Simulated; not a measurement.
# K2Te7Y2, PBE: a self-consistent calculation at fixed positions

Program: an electronic-structure code (development build), plane waves with its own PAW datasets. The cell is a crystal's, with a point defect. It was generated, and needn't be a real material.

## Input

Lengths are in Å, energies in eV and positions fractional. Keys for the starting density, mixing and convergence are left out.

```yaml
crystal:
  lattice:
    - [6.693832, -0.063103, 0.145489]
    - [-0.063103, 6.945084, 0.090957]
    - [0.184452, 0.115316, 8.634367]
  atoms:
    - { symbol: K, position: [0.281256, 0.238019, 0.982861] }
    - { symbol: K, position: [0.727611, 0.726264, 0.996878] }
    - { symbol: Te, position: [0.328742, 0.591867, 0.246243] }
    - { symbol: Te, position: [0.883724, 0.368519, 0.311482] }
    - { symbol: Te, position: [0.144334, 0.896873, 0.277734] }
    - { symbol: Te, position: [0.572845, 0.393086, 0.676549] }
    - { symbol: Te, position: [0.388909, 0.839949, 0.721623] }
    - { symbol: Te, position: [0.907849, 0.099479, 0.729054] }
    - { symbol: Te, position: [0.094195, 0.596456, 0.718551] }
    - { symbol: "Y", position: [0.238162, 0.260262, 0.519222] }
    - { symbol: "Y", position: [0.756819, 0.736312, 0.500356] }
kpoints:
  mp_grid: { grid: [3, 3, 2], shift: [0.5, 0.5, 0.5] }
magnetization:
  spin_polarized: false
scf:
  occupations: { method: fermi_dirac }
  lower_state_search: "off"
hamiltonian:
  pseudopotentials: { kind: paw }
  xc: pbe
basis:
  ecutwfc: 420
```

## Result

- Free energy: -59640.4484 eV per cell, -5421.8589 eV per atom (its zero depends on the PAW datasets)
- Energy extrapolated to zero smearing: -59640.3822 eV per cell
- Valence electrons: 152
- k-points at the start of the run: 9
- Spin: not polarised

Electrons near each atom are the smooth valence density's integral over a sphere (radii in Å: K 1.40, Te 1.40, Y 1.40). The spheres may overlap, only waves up to 11 Å⁻¹ are summed, and the values aren't ionic charges.

| Atom | Electrons |
|---|---|
| K 1 | 7.85 |
| K 2 | 7.83 |
| Te 3 | 14.23 |
| Te 4 | 14.10 |
| Te 5 | 14.23 |
| Te 6 | 14.18 |
| Te 7 | 14.19 |
| Te 8 | 14.10 |
| Te 9 | 14.22 |
| Y 10 | 8.85 |
| Y 11 | 8.74 |

Long-wave Fourier components of the smooth valence density, as its integral over the cell times exp(-iG·r), in electrons:

| h k l | d, Å | Re | Im |
|---|---|---|---|
| 0 0 1 | 8.626 | -25.1 | 16.2 |
| 0 1 0 | 6.942 | -16.0 | 8.64 |
| 1 0 0 | 6.688 | 11.3 | -17.0 |
| 0 1 1 | 5.481 | 10.6 | 10.6 |
| 1 0 1 | 5.400 | -14.1 | -12.4 |
| 0 1 -1 | 5.338 | 1.83 | -3.08 |
| 1 0 -1 | 5.178 | 3.70 | 7.51 |
| 1 -1 0 | 4.864 | 0.56 | 3.44 |
| 1 1 0 | 4.771 | 16.7 | -10.3 |
| 0 0 2 | 4.313 | -46.3 | -9.79 |
| 1 1 1 | 4.265 | -15.8 | -0.58 |
| 1 -1 1 | 4.260 | 0.88 | 2.47 |
| 1 -1 -1 | 4.214 | 8.01 | 3.33 |
| 1 1 -1 | 4.090 | 3.19 | 7.20 |

This state isn't known to be the ground state.
